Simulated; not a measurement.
# Au3Cd3Ce3, PBE: a self-consistent calculation at fixed positions

Program: an electronic-structure code (development build), plane waves with its own PAW datasets. The cell matches entry 1510075 of the Crystallography Open Database, at 1.022 times its volume per atom.

## Input

Lengths are in Å, energies in eV and positions fractional. Keys for the starting density, mixing and convergence are left out.

```yaml
crystal:
  lattice:
    - [7.88723883, 0.0, 0.0]
    - [-3.94361942, 6.83054971, 0.0]
    - [0.0, 0.0, 4.13054731]
  atoms:
    - { symbol: Au, position: [0.0, 0.0, 0.0] }
    - { symbol: Cd, position: [0.7487, 0.0, 0.5] }
    - { symbol: Cd, position: [0.2513, 0.2513, 0.5] }
    - { symbol: Cd, position: [0.0, 0.7487, 0.5] }
    - { symbol: Au, position: [0.3333, 0.6667, 0.5] }
    - { symbol: Au, position: [0.6667, 0.3333, 0.5] }
    - { symbol: Ce, position: [0.40834, 0.0, 0.0], spin: 1.0 }
    - { symbol: Ce, position: [0.59166, 0.59166, 0.0], spin: 1.0 }
    - { symbol: Ce, position: [0.0, 0.40834, 0.0], spin: 1.0 }
kpoints:
  mp_grid: { grid: [3, 3, 4], shift: [0.0, 0.0, 0.0] }
magnetization:
  spin_polarized: true
scf:
  occupations: { method: fermi_dirac, width: 0.0106 }
hamiltonian:
  pseudopotentials: { kind: paw }
  xc: pbe
basis:
  ecutwfc: 420
```

## Result

- Free energy: -83943.1862 eV per cell, -9327.0207 eV per atom (its zero depends on the PAW datasets)
- Energy extrapolated to zero smearing: -83943.1820 eV per cell
- Valence electrons: 153
- k-points at the start of the run: 19 (the crystal's symmetry wasn't imposed)
- Spin: collinear
- Total spin moment of the cell: about 3.2 μB

Electrons near each atom are the smooth valence density's integral over a sphere (radii in Å: Au 1.40, Cd 1.40, Ce 1.40). The spheres may overlap, only waves up to 11 Å⁻¹ are summed, and the values aren't ionic charges. The spin moments are the program's own, from other spheres that don't overlap.

| Atom | Electrons | Spin moment, μB |
|---|---|---|
| Au 1 | 17.89 | 0.00 |
| Cd 2 | 18.80 | 0.00 |
| Cd 3 | 18.80 | 0.00 |
| Cd 4 | 18.80 | 0.00 |
| Au 5 | 17.89 | 0.01 |
| Au 6 | 17.89 | 0.01 |
| Ce 7 | 9.28 | 0.90 |
| Ce 8 | 9.28 | 0.90 |
| Ce 9 | 9.28 | 0.90 |

Long-wave Fourier components of the smooth valence density, as its integral over the cell times exp(-iG·r), in electrons:

| h k l | d, Å | Re | Im |
|---|---|---|---|
| 0 1 0 | 6.830 | 11.5 | -0.01 |
| 1 -1 0 | 6.830 | 11.5 | -0.01 |
| 1 0 0 | 6.830 | 11.5 | 0.01 |
| 0 0 1 | 4.130 | -41.7 | 0.00 |
| 1 -2 0 | 3.944 | 18.4 | 18.4 |
| 1 1 0 | 3.944 | 18.4 | 18.4 |
| 2 -1 0 | 3.944 | 18.4 | -18.4 |
| 0 1 1 | 3.534 | 8.11 | -0.01 |
| 0 1 -1 | 3.534 | 8.11 | -0.01 |
| 1 -1 1 | 3.534 | 8.12 | -0.01 |
| 1 -1 -1 | 3.534 | 8.12 | -0.01 |
| 1 0 1 | 3.534 | 8.11 | 0.01 |
| 1 0 -1 | 3.534 | 8.11 | 0.01 |
| 0 2 0 | 3.415 | -4.55 | 0.00 |

This state isn't known to be the ground state. An open f shell has many self-consistent states, and a run often ends in a higher one.
